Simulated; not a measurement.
# Gd2NiO5K, PBE +U: a self-consistent calculation at fixed positions

Program: an electronic-structure code (development build), plane waves with its own PAW datasets. The cell is a known structure type with other elements put in, at an estimated volume. It was generated, and needn't be a real material.

## Input

Lengths are in Å, energies in eV and positions fractional. Keys for the starting density, mixing and convergence are left out.

```yaml
crystal:
  lattice:
    - [0.0, 5.89663628, 0.0]
    - [3.82471343, 0.0, 0.0]
    - [1.91235722, 2.94831814, -5.80594675]
  atoms:
    - { symbol: Gd, position: [0.2028, 0.2028, 0.5944], spin: 7.0 }
    - { symbol: Gd, position: [0.7972, 0.7972, 0.4056], spin: 7.0 }
    - { symbol: Ni, position: [0.0, 0.5, 0.0], spin: 2.0 }
    - { symbol: O, position: [0.3876, 0.6469, 0.7062], spin: 0.0 }
    - { symbol: O, position: [0.9062, 0.6469, 0.7062], spin: 0.0 }
    - { symbol: O, position: [0.6124, 0.3531, 0.2938], spin: 0.0 }
    - { symbol: O, position: [0.0938, 0.3531, 0.2938], spin: 0.0 }
    - { symbol: O, position: [0.0, 0.0, 0.0], spin: 0.0 }
    - { symbol: K, position: [0.5, 0.0, 0.0], spin: 0.0 }
kpoints:
  mp_grid: { grid: [4, 5, 3], shift: [0.0, 0.5, 0.0] }
magnetization:
  spin_polarized: true
scf:
  occupations: { method: fermi_dirac, width: 0.0221 }
hamiltonian:
  pseudopotentials: { kind: paw }
  xc: pbe
  hubbard:
    projectors: all-electron-ortho-atomic
    sites:
      - { species: Gd, l: f, u_eff: 4.72 }
      - { species: Ni, l: d, u_eff: 2.21 }
basis:
  ecutwfc: 420
```

## Result

- Free energy: -28886.2423 eV per cell, -3209.5825 eV per atom (its zero depends on the PAW datasets)
- Energy extrapolated to zero smearing: -28886.2385 eV per cell
- Valence electrons: 93
- k-points at the start of the run: 31
- Spin: collinear
- Total spin moment of the cell: about 15.3 μB

Electrons near each atom are the smooth valence density's integral over a sphere (radii in Å: Gd 1.40, Ni 1.38, O 0.95, K 1.40). The spheres may overlap, only waves up to 11 Å⁻¹ are summed, and the values aren't ionic charges. The spin moments are the program's own, from other spheres that don't overlap.

| Atom | Electrons | Spin moment, μB |
|---|---|---|
| Gd 1 | 15.75 | 6.86 |
| Gd 2 | 15.75 | 6.86 |
| Ni 3 | 17.70 | 1.21 |
| O 4 | 5.61 | -0.03 |
| O 5 | 5.61 | -0.03 |
| O 6 | 5.61 | -0.03 |
| O 7 | 5.61 | -0.03 |
| O 8 | 5.70 | 0.00 |
| K 9 | 7.86 | 0.00 |

Long-wave Fourier components of the smooth valence density, as its integral over the cell times exp(-iG·r), in electrons:

| h k l | d, Å | Re | Im |
|---|---|---|---|
| 0 0 1 | 5.806 | -1.55 | 0.00 |
| 1 0 0 | 5.258 | 23.7 | 0.00 |
| 1 0 1 | 5.258 | 23.7 | 0.00 |
| 0 1 1 | 3.633 | -8.79 | 0.00 |
| 0 1 0 | 3.633 | -8.79 | 0.00 |
| 1 0 2 | 3.236 | -5.16 | 0.00 |
| 1 0 -1 | 3.236 | -5.16 | 0.00 |
| 1 1 1 | 3.209 | 6.54 | 0.00 |
| 1 -1 0 | 3.209 | 6.54 | 0.00 |
| 2 0 1 | 2.948 | 25.4 | 0.00 |
| 0 0 2 | 2.903 | 15.0 | 0.00 |
| 1 1 0 | 2.808 | -29.5 | 0.00 |
| 1 1 2 | 2.808 | -29.5 | 0.00 |
| 1 -1 1 | 2.808 | -29.5 | 0.00 |

This state isn't known to be the ground state.
